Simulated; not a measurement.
# NbNiF6, r2SCAN +U: a self-consistent calculation at fixed positions

Program: an electronic-structure code (development build), plane waves with its own PAW datasets. The cell is a known structure type with other elements put in, at an estimated volume. It was generated, and needn't be a real material.

## Input

Lengths are in Å, energies in eV and positions fractional. Keys for the starting density, mixing and convergence are left out.

```yaml
crystal:
  lattice:
    - [0.0, 5.58074609, 0.0]
    - [5.58074609, 0.0, 0.0]
    - [2.79037355, 2.79037355, -4.25743159]
  atoms:
    - { symbol: Nb, position: [0.0, 0.0, 0.0] }
    - { symbol: Ni, position: [0.5, 0.5, 0.0] }
    - { symbol: F, position: [0.244, 0.244, 0.0] }
    - { symbol: F, position: [0.244, 0.756, 0.0] }
    - { symbol: F, position: [0.756, 0.756, 0.0] }
    - { symbol: F, position: [0.756, 0.244, 0.0] }
    - { symbol: F, position: [0.216, 0.216, 0.568] }
    - { symbol: F, position: [0.784, 0.784, 0.432] }
kpoints:
  mp_grid: { grid: [4, 4, 4], shift: [0.0, 0.0, 0.5] }
magnetization:
  spin_polarized: true
scf:
  occupations: { method: fermi_dirac }
hamiltonian:
  pseudopotentials: { kind: paw }
  xc: r2scan
  hubbard:
    projectors: all-electron-ortho-atomic
    sites:
      - { species: Nb, l: d, u_eff: 2.91 }
      - { species: Ni, l: d, u_eff: 2.01 }
basis:
  ecutwfc: 500
```

## Result

- Free energy: -15269.3559 eV per cell, -1908.6695 eV per atom (its zero depends on the PAW datasets)
- Energy extrapolated to zero smearing: -15269.3066 eV per cell
- Valence electrons: 73
- k-points at the start of the run: 32 (the crystal's symmetry wasn't imposed)
- Spin: collinear
- Total spin moment of the cell: about 2.6 μB

Electrons near each atom are the smooth valence density's integral over a sphere (radii in Å: Nb 1.40, Ni 1.38, F 0.96). The spheres may overlap, only waves up to 11 Å⁻¹ are summed, and the values aren't ionic charges. The spin moments are the program's own, from other spheres that don't overlap.

| Atom | Electrons | Spin moment, μB |
|---|---|---|
| Nb 1 | 12.49 | 0.36 |
| Ni 2 | 17.07 | 1.62 |
| F 3 | 6.81 | 0.04 |
| F 4 | 6.81 | 0.04 |
| F 5 | 6.81 | 0.04 |
| F 6 | 6.81 | 0.04 |
| F 7 | 6.82 | 0.00 |
| F 8 | 6.82 | 0.00 |

Long-wave Fourier components of the smooth valence density, as its integral over the cell times exp(-iG·r), in electrons:

| h k l | d, Å | Re | Im |
|---|---|---|---|
| 0 1 1 | 4.668 | -2.59 | 0.00 |
| 1 0 1 | 4.668 | -2.59 | 0.00 |
| 0 1 0 | 4.668 | -2.59 | 0.00 |
| 1 0 0 | 4.668 | -2.59 | 0.00 |
| 0 0 1 | 4.257 | 37.6 | 0.00 |
| 1 -1 0 | 3.946 | 35.3 | 0.00 |
| 1 1 1 | 3.946 | 35.3 | 0.00 |
| 1 1 2 | 2.894 | 9.75 | 0.00 |
| 1 -1 1 | 2.894 | 9.75 | 0.00 |
| 1 -1 -1 | 2.894 | 9.75 | 0.00 |
| 1 1 0 | 2.894 | 9.75 | 0.00 |
| 0 2 1 | 2.790 | 8.49 | 0.00 |
| 2 0 1 | 2.790 | 8.49 | 0.00 |
| 0 1 2 | 2.530 | -12.0 | 0.00 |

This state isn't known to be the ground state.
